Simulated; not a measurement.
# In2V4O8, PBE +U: a self-consistent calculation at fixed positions

Program: an electronic-structure code (development build), plane waves with its own PAW datasets. The cell is a known structure type with other elements put in, then strained and with its atoms displaced. It was generated, and needn't be a real material.

## Input

Lengths are in Å, energies in eV and positions fractional. Keys for the starting density, mixing and convergence are left out.

```yaml
crystal:
  lattice:
    - [0.0183, 4.232953, 4.213357]
    - [4.230861, -0.002765, 4.234423]
    - [4.217729, 4.240886, 0.010367]
  atoms:
    - { symbol: In, position: [0.007893, 0.960854, 0.991459], spin: 0.0 }
    - { symbol: In, position: [0.250778, 0.258679, 0.25881], spin: 0.0 }
    - { symbol: V, position: [0.660859, 0.578117, 0.617026], spin: 2.0 }
    - { symbol: V, position: [0.113747, 0.651185, 0.599474], spin: 2.0 }
    - { symbol: V, position: [0.641465, 0.676897, 0.080175], spin: 2.0 }
    - { symbol: V, position: [0.628514, 0.133492, 0.628818], spin: 2.0 }
    - { symbol: O, position: [0.385034, 0.400876, 0.387463], spin: 0.0 }
    - { symbol: O, position: [0.376991, 0.903727, 0.848613], spin: 0.0 }
    - { symbol: O, position: [0.40382, 0.404705, 0.860589], spin: 0.0 }
    - { symbol: O, position: [0.883849, 0.368159, 0.891375], spin: 0.0 }
    - { symbol: O, position: [0.899625, 0.386523, 0.361013], spin: 0.0 }
    - { symbol: O, position: [0.860531, 0.882402, 0.893502], spin: 0.0 }
    - { symbol: O, position: [0.406779, 0.868661, 0.37523], spin: 0.0 }
    - { symbol: O, position: [0.875779, 0.813791, 0.413896], spin: 0.0 }
kpoints:
  mp_grid: { grid: [4, 4, 4], shift: [0.5, 0.0, 0.5] }
magnetization:
  spin_polarized: true
scf:
  occupations: { method: fermi_dirac }
hamiltonian:
  pseudopotentials: { kind: paw }
  xc: pbe
  hubbard:
    projectors: all-electron-ortho-atomic
    sites: [{ species: V, l: d, u_eff: 5.5 }]
basis:
  ecutwfc: 420
```

## Result

- Free energy: -27370.3147 eV per cell, -1955.0225 eV per atom (its zero depends on the PAW datasets)
- Energy extrapolated to zero smearing: -27370.3145 eV per cell
- Valence electrons: 126
- k-points at the start of the run: 32
- Spin: collinear
- Total spin moment of the cell: about 0.0 μB

Electrons near each atom are the smooth valence density's integral over a sphere (radii in Å: In 1.40, V 1.40, O 0.95). The spheres may overlap, only waves up to 11 Å⁻¹ are summed, and the values aren't ionic charges. The spin moments are the program's own, from other spheres that don't overlap.

| Atom | Electrons | Spin moment, μB |
|---|---|---|
| In 1 | 13.36 | 0.00 |
| In 2 | 12.91 | 0.00 |
| V 3 | 13.07 | -1.44 |
| V 4 | 12.84 | 1.90 |
| V 5 | 12.63 | 1.45 |
| V 6 | 12.46 | -2.13 |
| O 7 | 5.82 | -0.01 |
| O 8 | 5.85 | 0.01 |
| O 9 | 5.86 | 0.01 |
| O 10 | 5.76 | -0.02 |
| O 11 | 5.99 | 0.01 |
| O 12 | 6.20 | -0.01 |
| O 13 | 5.82 | -0.02 |
| O 14 | 5.90 | 0.03 |

Long-wave Fourier components of the smooth valence density, as its integral over the cell times exp(-iG·r), in electrons:

| h k l | d, Å | Re | Im |
|---|---|---|---|
| 0 1 0 | 4.892 | -6.27 | 9.45 |
| 1 1 1 | 4.888 | -4.86 | 0.98 |
| 0 0 1 | 4.871 | -6.11 | 7.46 |
| 1 0 0 | 4.859 | -2.77 | 8.51 |
| 1 0 1 | 4.238 | -4.81 | 0.37 |
| 1 1 0 | 4.219 | -4.17 | 3.00 |
| 0 1 1 | 4.215 | 6.41 | 4.11 |
| 0 1 -1 | 2.994 | 16.4 | 1.07 |
| 1 2 1 | 2.993 | 13.0 | -2.55 |
| 1 1 2 | 2.990 | 15.0 | 1.85 |
| 1 -1 0 | 2.987 | 13.1 | -5.81 |
| 2 1 1 | 2.986 | 14.1 | -3.53 |
| 1 0 -1 | 2.971 | 15.4 | 3.59 |
| 1 -1 1 | 2.556 | 22.9 | -9.56 |

This state isn't known to be the ground state.
